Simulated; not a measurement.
# B6Ru8, a composed functional: a self-consistent calculation at fixed positions

Program: an electronic-structure code (development build), plane waves with its own PAW datasets. The cell is a known structure type with other elements put in, then strained and with its atoms displaced. It was generated, and needn't be a real material.

## Input

Lengths are in Å, energies in eV and positions fractional. Keys for the starting density, mixing and convergence are left out.

```yaml
crystal:
  lattice:
    - [3.303216, 2.519151, 0.055983]
    - [3.356597, -2.589475, -0.008708]
    - [1.809675, -0.120575, -8.224711]
  atoms:
    - { symbol: B, position: [0.139296, 0.294657, 0.564219] }
    - { symbol: B, position: [0.703172, 0.861377, 0.922869] }
    - { symbol: B, position: [0.825005, 0.692592, 0.445464] }
    - { symbol: B, position: [0.288126, 0.175777, 0.057513] }
    - { symbol: Ru, position: [0.750961, 0.630122, 0.714851] }
    - { symbol: Ru, position: [0.384275, 0.226202, 0.780384] }
    - { symbol: Ru, position: [0.231739, 0.376458, 0.276891] }
    - { symbol: Ru, position: [0.634579, 0.764954, 0.210798] }
    - { symbol: B, position: [0.94873, 0.072613, 0.734177] }
    - { symbol: B, position: [0.070554, 0.955723, 0.252359] }
    - { symbol: Ru, position: [0.289303, 0.79135, 0.49857] }
    - { symbol: Ru, position: [0.200354, 0.698951, 0.989518] }
    - { symbol: Ru, position: [0.722151, 0.221397, 0.485686] }
    - { symbol: Ru, position: [0.795253, 0.26558, 0.012867] }
kpoints:
  mp_grid: { grid: [5, 5, 3], shift: [0.0, 0.0, 0.5] }
magnetization:
  spin_polarized: false
scf:
  occupations: { method: fermi_dirac, width: 0.0241 }
  lower_state_search: "off"
hamiltonian:
  pseudopotentials: { kind: paw }
  xc: { exchange: { rpbe: 0.81, b88: 0.19 }, correlation: lda }
basis:
  ecutwfc: 420
```

## Result

- Free energy: -48453.5884 eV per cell, -3460.9706 eV per atom (its zero depends on the PAW datasets)
- Energy extrapolated to zero smearing: -48453.5770 eV per cell
- Valence electrons: 146
- k-points at the start of the run: 38
- Spin: not polarised

Electrons near each atom are the smooth valence density's integral over a sphere (radii in Å: B 1.15, Ru 1.40). The spheres may overlap, only waves up to 11 Å⁻¹ are summed, and the values aren't ionic charges.

| Atom | Electrons |
|---|---|
| B 1 | 3.49 |
| B 2 | 3.44 |
| B 3 | 3.43 |
| B 4 | 3.48 |
| Ru 5 | 15.71 |
| Ru 6 | 15.80 |
| Ru 7 | 15.72 |
| Ru 8 | 15.67 |
| B 9 | 3.21 |
| B 10 | 3.13 |
| Ru 11 | 15.74 |
| Ru 12 | 15.69 |
| Ru 13 | 15.80 |
| Ru 14 | 15.75 |

Long-wave Fourier components of the smooth valence density, as its integral over the cell times exp(-iG·r), in electrons:

| h k l | d, Å | Re | Im |
|---|---|---|---|
| 0 0 1 | 8.235 | 0.25 | -1.22 |
| 0 0 2 | 4.118 | 5.31 | -0.55 |
| 0 1 0 | 4.049 | -9.02 | -0.97 |
| 1 0 0 | 3.989 | -8.65 | 1.34 |
| 0 1 1 | 3.869 | 1.61 | 0.41 |
| 1 0 1 | 3.752 | -0.89 | -2.34 |
| 1 0 -1 | 3.448 | 10.1 | 1.46 |
| 0 1 -1 | 3.437 | -7.80 | -1.20 |
| 1 1 1 | 3.270 | -1.22 | 4.14 |
| 1 1 0 | 3.257 | 1.83 | 0.12 |
| 0 1 2 | 3.130 | 17.3 | 0.84 |
| 1 0 2 | 3.033 | 22.0 | -0.26 |
| 1 1 2 | 2.860 | 40.5 | 2.80 |
| 1 1 -1 | 2.834 | -1.52 | 4.61 |

This state isn't known to be the ground state.
